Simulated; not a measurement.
# S7Ti2P2, a composed functional: a self-consistent calculation at fixed positions

Program: an electronic-structure code (development build), plane waves with its own PAW datasets. The cell is a known structure type with other elements put in, at an estimated volume. It was generated, and needn't be a real material.

## Input

Lengths are in Å, energies in eV and positions fractional. Keys for the starting density, mixing and convergence are left out.

```yaml
crystal:
  lattice:
    - [4.09110838, 5.29437627, 0.0]
    - [4.09110838, -5.29437627, 0.0]
    - [1.22796222, 0.0, -5.46668403]
  atoms:
    - { symbol: S, position: [0.0, 0.0, 0.0] }
    - { symbol: S, position: [0.388, 0.078, 0.292] }
    - { symbol: S, position: [0.922, 0.612, 0.708] }
    - { symbol: S, position: [0.612, 0.922, 0.708] }
    - { symbol: S, position: [0.078, 0.388, 0.292] }
    - { symbol: Ti, position: [0.307, 0.693, 0.5] }
    - { symbol: Ti, position: [0.693, 0.307, 0.5] }
    - { symbol: P, position: [0.21, 0.21, 0.108] }
    - { symbol: P, position: [0.79, 0.79, 0.892] }
    - { symbol: S, position: [0.392, 0.392, 0.767] }
    - { symbol: S, position: [0.608, 0.608, 0.233] }
kpoints:
  mp_grid: { grid: [3, 3, 4], shift: [0.0, 0.0, 0.5] }
magnetization:
  spin_polarized: false
scf:
  occupations: { method: fermi_dirac }
  lower_state_search: "off"
hamiltonian:
  pseudopotentials: { kind: paw }
  xc: { exchange: r2scan, correlation: pbesol }
basis:
  ecutwfc: 500
```

## Result

- Free energy: -12902.9496 eV per cell, -1172.9954 eV per atom (its zero depends on the PAW datasets)
- Energy extrapolated to zero smearing: -12902.7860 eV per cell
- Valence electrons: 76
- k-points at the start of the run: 12
- Spin: not polarised

Electrons near each atom are the smooth valence density's integral over a sphere (radii in Å: S 1.32, Ti 1.40, P 1.39). The spheres may overlap, only waves up to 11 Å⁻¹ are summed, and the values aren't ionic charges.

| Atom | Electrons |
|---|---|
| S 1 | 5.98 |
| S 2 | 5.61 |
| S 3 | 5.61 |
| S 4 | 5.61 |
| S 5 | 5.61 |
| Ti 6 | 10.54 |
| Ti 7 | 10.54 |
| P 8 | 5.82 |
| P 9 | 5.82 |
| S 10 | 5.47 |
| S 11 | 5.47 |

Long-wave Fourier components of the smooth valence density, as its integral over the cell times exp(-iG·r), in electrons:

| h k l | d, Å | Re | Im |
|---|---|---|---|
| 0 1 0 | 6.375 | -6.94 | 0.00 |
| 1 0 0 | 6.375 | -6.94 | 0.00 |
| 0 0 1 | 5.467 | -13.5 | 0.00 |
| 1 -1 0 | 5.294 | -0.71 | 0.00 |
| 0 1 1 | 4.563 | 3.48 | 0.00 |
| 1 0 1 | 4.563 | 3.48 | 0.00 |
| 1 1 0 | 3.992 | 3.29 | 0.00 |
| 0 1 -1 | 3.832 | 15.8 | 0.00 |
| 1 0 -1 | 3.832 | 15.8 | 0.00 |
| 1 -1 1 | 3.803 | 22.0 | 0.00 |
| 1 -1 -1 | 3.803 | 22.0 | 0.00 |
| 1 1 1 | 3.624 | -23.1 | 0.00 |
| 1 -2 0 | 3.228 | 11.5 | 0.00 |
| 2 -1 0 | 3.228 | 11.5 | 0.00 |

This state isn't known to be the ground state.
